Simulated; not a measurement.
# HfLi2F6, BLYP: a self-consistent calculation at fixed positions

Program: an electronic-structure code (development build), plane waves with its own PAW datasets. The cell is strained, with displaced atoms. It was generated, and needn't be a real material.

## Input

Lengths are in Å, energies in eV and positions fractional. Keys for the starting density, mixing and convergence are left out.

```yaml
crystal:
  lattice:
    - [2.455943, 4.241364, -0.014856]
    - [-2.444091, 4.234522, -0.032498]
    - [0.016473, -0.025527, 4.59637]
  atoms:
    - { symbol: Hf, position: [0.985139, 0.005449, 0.002655] }
    - { symbol: Li, position: [0.335132, 0.329099, 0.502579] }
    - { symbol: Li, position: [0.668804, 0.670022, 0.505356] }
    - { symbol: F, position: [0.002153, 0.339545, 0.250196] }
    - { symbol: F, position: [0.670953, 0.001517, 0.253553] }
    - { symbol: F, position: [0.336396, 0.66723, 0.259623] }
    - { symbol: F, position: [0.682048, 0.328324, 0.73485] }
    - { symbol: F, position: [0.332488, 0.992536, 0.745147] }
    - { symbol: F, position: [0.99999, 0.681242, 0.744891] }
kpoints:
  mp_grid: { grid: [4, 4, 4], shift: [0.5, 0.5, 0.5] }
magnetization:
  spin_polarized: false
scf:
  occupations: { method: fermi_dirac, width: 0.0684 }
  lower_state_search: "off"
hamiltonian:
  pseudopotentials: { kind: paw }
  xc: blyp
basis:
  ecutwfc: 420
```

## Result

- Free energy: -21034.9318 eV per cell, -2337.2146 eV per atom (its zero depends on the PAW datasets)
- Energy extrapolated to zero smearing: -21034.9318 eV per cell
- Valence electrons: 74
- k-points at the start of the run: 32
- Spin: not polarised

Electrons near each atom are the smooth valence density's integral over a sphere (radii in Å: Hf 1.40, Li 1.40, F 0.96). The spheres may overlap, only waves up to 11 Å⁻¹ are summed, and the values aren't ionic charges.

| Atom | Electrons |
|---|---|
| Hf 1 | 24.58 |
| Li 2 | 3.62 |
| Li 3 | 3.75 |
| F 4 | 6.77 |
| F 5 | 6.80 |
| F 6 | 6.76 |
| F 7 | 6.78 |
| F 8 | 6.77 |
| F 9 | 6.80 |

Long-wave Fourier components of the smooth valence density, as its integral over the cell times exp(-iG·r), in electrons:

| h k l | d, Å | Re | Im |
|---|---|---|---|
| 0 0 1 | 4.596 | 15.0 | -0.27 |
| 1 0 0 | 4.247 | 18.8 | 2.21 |
| 1 1 0 | 4.238 | 18.9 | 1.02 |
| 0 1 0 | 4.237 | 18.8 | -0.15 |
| 0 1 -1 | 3.134 | 20.1 | -1.07 |
| 1 1 -1 | 3.133 | 18.6 | 0.55 |
| 1 0 1 | 3.120 | 19.7 | 1.60 |
| 1 0 -1 | 3.118 | 20.0 | 1.35 |
| 1 1 1 | 3.098 | 19.3 | 1.36 |
| 0 1 1 | 3.097 | 19.2 | -0.11 |
| 2 1 0 | 2.450 | 3.79 | 3.04 |
| 1 -1 0 | 2.450 | 3.44 | 2.13 |
| 1 2 0 | 2.445 | 4.06 | 1.11 |
| 0 0 2 | 2.298 | -10.1 | -1.31 |

This state isn't known to be the ground state.
